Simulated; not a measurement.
# Pr4Cu4S8, a composed functional +U: a self-consistent calculation at fixed positions

Program: an electronic-structure code (development build), plane waves with its own PAW datasets. The cell matches entry 1531685 of the Crystallography Open Database, at 1.016 times its volume per atom.

## Input

Lengths are in Å, energies in eV and positions fractional. Keys for the starting density, mixing and convergence are left out.

```yaml
crystal:
  lattice:
    - [6.591167, 0.0, 0.0]
    - [0.0, 7.262326, 0.0]
    - [-1.042593, 0.0, 6.8245]
  atoms:
    - { symbol: Pr, position: [0.80755, 0.05263, 0.19761] }
    - { symbol: Pr, position: [0.19245, 0.55263, 0.30239] }
    - { symbol: Pr, position: [0.19245, 0.94737, 0.80239] }
    - { symbol: Pr, position: [0.80755, 0.44737, 0.69761] }
    - { symbol: Cu, position: [0.4135, 0.1558, 0.4372] }
    - { symbol: Cu, position: [0.5865, 0.6558, 0.0628] }
    - { symbol: Cu, position: [0.5865, 0.8442, 0.5628] }
    - { symbol: Cu, position: [0.4135, 0.3442, 0.9372] }
    - { symbol: S, position: [0.4116, 0.6161, 0.7196] }
    - { symbol: S, position: [0.5884, 0.1161, 0.7804] }
    - { symbol: S, position: [0.5884, 0.3839, 0.2804] }
    - { symbol: S, position: [0.4116, 0.8839, 0.2196] }
    - { symbol: S, position: [0.0832, 0.2279, 0.5008] }
    - { symbol: S, position: [0.9168, 0.7279, 0.9992] }
    - { symbol: S, position: [0.9168, 0.7721, 0.4992] }
    - { symbol: S, position: [0.0832, 0.2721, 0.0008] }
kpoints:
  mp_grid: { grid: [3, 3, 3], shift: [0.5, 0.0, 0.0] }
magnetization:
  spin_polarized: false
scf:
  occupations: { method: gaussian, width: 0.2648 }
hamiltonian:
  pseudopotentials: { kind: paw }
  xc: { exchange: r2scan, correlation: pbe }
  hubbard:
    projectors: atomic
    sites:
      - { species: Cu, l: d, u_eff: 5.87 }
      - { species: Pr, l: f, u_eff: 5.89 }
basis:
  ecutwfc: 500
```

## Result

- Free energy: -61576.5261 eV per cell, -3848.5329 eV per atom (its zero depends on the PAW datasets)
- Energy extrapolated to zero smearing: -61576.5261 eV per cell
- Valence electrons: 176
- k-points at the start of the run: 10
- Spin: not polarised

Electrons near each atom are the smooth valence density's integral over a sphere (radii in Å: Pr 1.40, Cu 1.40, S 1.32). The spheres may overlap, only waves up to 11 Å⁻¹ are summed, and the values aren't ionic charges.

| Atom | Electrons |
|---|---|
| Pr 1 | 10.25 |
| Pr 2 | 10.25 |
| Pr 3 | 10.25 |
| Pr 4 | 10.25 |
| Cu 5 | 18.59 |
| Cu 6 | 18.59 |
| Cu 7 | 18.59 |
| Cu 8 | 18.59 |
| S 9 | 5.47 |
| S 10 | 5.47 |
| S 11 | 5.47 |
| S 12 | 5.47 |
| S 13 | 5.50 |
| S 14 | 5.50 |
| S 15 | 5.50 |
| S 16 | 5.50 |

Eigenvalues of the Hubbard occupation matrices (for one spin):

- Pr 1 4f: 0.01 0.01 0.01 0.01 0.01 0.02 1.00
- Pr 2 4f: 0.01 0.01 0.01 0.01 0.01 0.02 1.00
- Pr 3 4f: 0.01 0.01 0.01 0.01 0.01 0.02 1.00
- Pr 4 4f: 0.01 0.01 0.01 0.01 0.01 0.02 1.00
- Cu 5 3d: 0.99 0.99 0.99 0.99 0.99
- Cu 6 3d: 0.99 0.99 0.99 0.99 0.99
- Cu 7 3d: 0.99 0.99 0.99 0.99 0.99
- Cu 8 3d: 0.99 0.99 0.99 0.99 0.99

Long-wave Fourier components of the smooth valence density, as its integral over the cell times exp(-iG·r), in electrons:

| h k l | d, Å | Re | Im |
|---|---|---|---|
| 1 0 0 | 6.516 | -45.8 | 0.00 |
| 0 1 1 | 4.973 | -24.0 | 0.00 |
| 0 1 -1 | 4.973 | -24.0 | 0.00 |
| 1 1 0 | 4.850 | -21.0 | 0.00 |
| 1 -1 0 | 4.850 | 21.0 | 0.00 |
| 1 1 -1 | 4.181 | 15.3 | 0.00 |
| 1 -1 -1 | 4.181 | 15.3 | 0.00 |
| 1 1 1 | 3.759 | 39.1 | 0.00 |
| 1 -1 1 | 3.759 | 39.1 | 0.00 |
| 0 2 0 | 3.631 | -14.0 | 0.00 |
| 0 0 2 | 3.412 | 23.8 | 0.00 |
| 2 0 0 | 3.258 | 21.3 | 0.00 |
| 1 0 -2 | 3.230 | -56.7 | 0.00 |
| 0 2 1 | 3.206 | -23.9 | 0.00 |

This state isn't known to be the ground state.
